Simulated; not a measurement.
# Se10Li4Hg2, PBE: a self-consistent calculation at fixed positions

Program: an electronic-structure code (development build), plane waves with its own PAW datasets. The cell is a known structure type with other elements put in, then strained and with its atoms displaced. It was generated, and needn't be a real material.

## Input

Lengths are in Å, energies in eV and positions fractional. Keys for the starting density, mixing and convergence are left out.

```yaml
crystal:
  lattice:
    - [0.078166, 6.119891, -0.02016]
    - [6.301609, -2.980831, -0.027458]
    - [3.593809, 0.072147, -8.597305]
  atoms:
    - { symbol: Se, position: [0.209136, 0.996871, 0.753983] }
    - { symbol: Se, position: [0.789271, 0.005501, 0.244456] }
    - { symbol: Se, position: [0.017843, 0.349576, 0.854258] }
    - { symbol: Se, position: [0.655042, 0.63836, 0.649824] }
    - { symbol: Se, position: [0.971406, 0.645155, 0.145976] }
    - { symbol: Se, position: [0.340944, 0.352655, 0.356815] }
    - { symbol: Li, position: [0.654131, 0.280417, 0.753276] }
    - { symbol: Li, position: [0.363577, 0.717398, 0.750829] }
    - { symbol: Li, position: [0.355263, 0.724773, 0.246624] }
    - { symbol: Li, position: [0.622253, 0.272662, 0.247917] }
    - { symbol: Hg, position: [0.009312, 0.013761, 0.997651] }
    - { symbol: Hg, position: [0.997335, 0.993725, 0.503802] }
    - { symbol: Se, position: [0.405309, 0.171521, 0.042583] }
    - { symbol: Se, position: [0.222986, 0.830824, 0.457842] }
    - { symbol: Se, position: [0.610607, 0.831173, 0.949891] }
    - { symbol: Se, position: [0.789696, 0.179797, 0.540044] }
kpoints:
  mp_grid: { grid: [4, 3, 2], shift: [0.0, 0.5, 0.5] }
magnetization:
  spin_polarized: false
scf:
  occupations: { method: gaussian, width: 0.1862 }
  lower_state_search: "off"
hamiltonian:
  pseudopotentials: { kind: paw }
  xc: pbe
basis:
  ecutwfc: 420
```

## Result

- Free energy: -83131.2134 eV per cell, -5195.7008 eV per atom (its zero depends on the PAW datasets)
- Energy extrapolated to zero smearing: -83131.0955 eV per cell
- Valence electrons: 212
- k-points at the start of the run: 12
- Spin: not polarised

Electrons near each atom are the smooth valence density's integral over a sphere (radii in Å: Se 1.40, Li 1.40, Hg 1.40). The spheres may overlap, only waves up to 11 Å⁻¹ are summed, and the values aren't ionic charges.

| Atom | Electrons |
|---|---|
| Se 1 | 14.89 |
| Se 2 | 14.89 |
| Se 3 | 15.20 |
| Se 4 | 15.04 |
| Se 5 | 15.02 |
| Se 6 | 15.02 |
| Li 7 | 3.08 |
| Li 8 | 3.08 |
| Li 9 | 2.98 |
| Li 10 | 3.10 |
| Hg 11 | 19.32 |
| Hg 12 | 19.32 |
| Se 13 | 15.00 |
| Se 14 | 15.11 |
| Se 15 | 14.93 |
| Se 16 | 15.07 |

Long-wave Fourier components of the smooth valence density, as its integral over the cell times exp(-iG·r), in electrons:

| h k l | d, Å | Re | Im |
|---|---|---|---|
| 0 0 1 | 8.576 | 0.88 | 1.59 |
| 0 1 1 | 6.047 | 0.58 | -1.47 |
| 0 1 0 | 5.835 | 52.9 | -2.38 |
| 1 0 0 | 5.466 | 30.3 | 0.90 |
| 1 -1 0 | 5.373 | 30.5 | -0.53 |
| 1 0 1 | 5.062 | -1.21 | 1.75 |
| 1 -1 -1 | 4.959 | 2.91 | -0.89 |
| 0 1 2 | 4.364 | 51.8 | -1.08 |
| 0 0 2 | 4.288 | 26.5 | 1.04 |
| 1 0 -1 | 4.259 | -0.09 | 0.37 |
| 1 -1 1 | 4.233 | -3.13 | 1.85 |
| 0 1 -1 | 4.131 | 2.46 | -1.41 |
| 1 0 2 | 3.733 | 41.5 | -1.97 |
| 1 -1 -2 | 3.679 | 38.2 | -0.33 |

This state isn't known to be the ground state.
